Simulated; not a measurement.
# Ni3Pd3Mn3, PBE: a self-consistent calculation at fixed positions

Program: an electronic-structure code (development build), plane waves with its own PAW datasets. The cell is a known structure type with other elements put in, at an estimated volume. It was generated, and needn't be a real material.

## Input

Lengths are in Å, energies in eV and positions fractional. Keys for the starting density, mixing and convergence are left out.

```yaml
crystal:
  lattice:
    - [3.151958, 5.459349, 0.0]
    - [-3.151958, 5.459349, 0.0]
    - [0.0, 0.0, 3.151547]
  atoms:
    - { symbol: Ni, position: [0.6, 0.4, 0.5] }
    - { symbol: Ni, position: [0.4, 0.0, 0.5] }
    - { symbol: Ni, position: [0.0, 0.6, 0.5] }
    - { symbol: Pd, position: [0.0, 0.0, 0.5] }
    - { symbol: Pd, position: [0.3333, 0.3334, 0.0] }
    - { symbol: Pd, position: [0.6667, 0.6666, 0.0] }
    - { symbol: Mn, position: [0.26, 0.74, 0.0] }
    - { symbol: Mn, position: [0.74, 0.0, 0.0] }
    - { symbol: Mn, position: [0.0, 0.26, 0.0] }
kpoints:
  mp_grid: { grid: [4, 4, 6], shift: [0.0, 0.0, 0.5] }
magnetization:
  spin_polarized: false
scf:
  occupations: { method: fermi_dirac }
  lower_state_search: "off"
hamiltonian:
  pseudopotentials: { kind: paw }
  xc: pbe
basis:
  ecutwfc: 420
```

## Result

- Free energy: -50128.5078 eV per cell, -5569.8342 eV per atom (its zero depends on the PAW datasets)
- Energy extrapolated to zero smearing: -50128.2625 eV per cell
- Valence electrons: 153
- k-points at the start of the run: 21
- Spin: not polarised

Electrons near each atom are the smooth valence density's integral over a sphere (radii in Å: Ni 1.38, Pd 1.40, Mn 1.40). The spheres may overlap, only waves up to 11 Å⁻¹ are summed, and the values aren't ionic charges.

| Atom | Electrons |
|---|---|
| Ni 1 | 17.92 |
| Ni 2 | 17.92 |
| Ni 3 | 17.92 |
| Pd 4 | 18.32 |
| Pd 5 | 17.82 |
| Pd 6 | 17.82 |
| Mn 7 | 15.16 |
| Mn 8 | 15.16 |
| Mn 9 | 15.16 |

Long-wave Fourier components of the smooth valence density, as its integral over the cell times exp(-iG·r), in electrons:

| h k l | d, Å | Re | Im |
|---|---|---|---|
| 0 1 0 | 5.459 | 1.41 | 0.00 |
| 1 0 0 | 5.459 | 1.42 | 0.00 |
| 1 1 0 | 5.459 | 1.42 | 0.00 |
| 1 2 0 | 3.152 | 5.92 | -6.92 |
| 1 -1 0 | 3.152 | 5.92 | -6.92 |
| 2 1 0 | 3.152 | 5.92 | 6.92 |
| 0 0 1 | 3.151 | 2.43 | 0.00 |
| 0 2 0 | 2.730 | 11.3 | 0.00 |
| 2 0 0 | 2.730 | 11.3 | 0.00 |
| 2 2 0 | 2.730 | 11.3 | 0.00 |
| 0 1 1 | 2.729 | -4.79 | 0.00 |
| 0 1 -1 | 2.729 | -4.79 | 0.00 |
| 1 0 1 | 2.729 | -4.77 | 0.00 |
| 1 0 -1 | 2.729 | -4.77 | 0.00 |

This state isn't known to be the ground state.
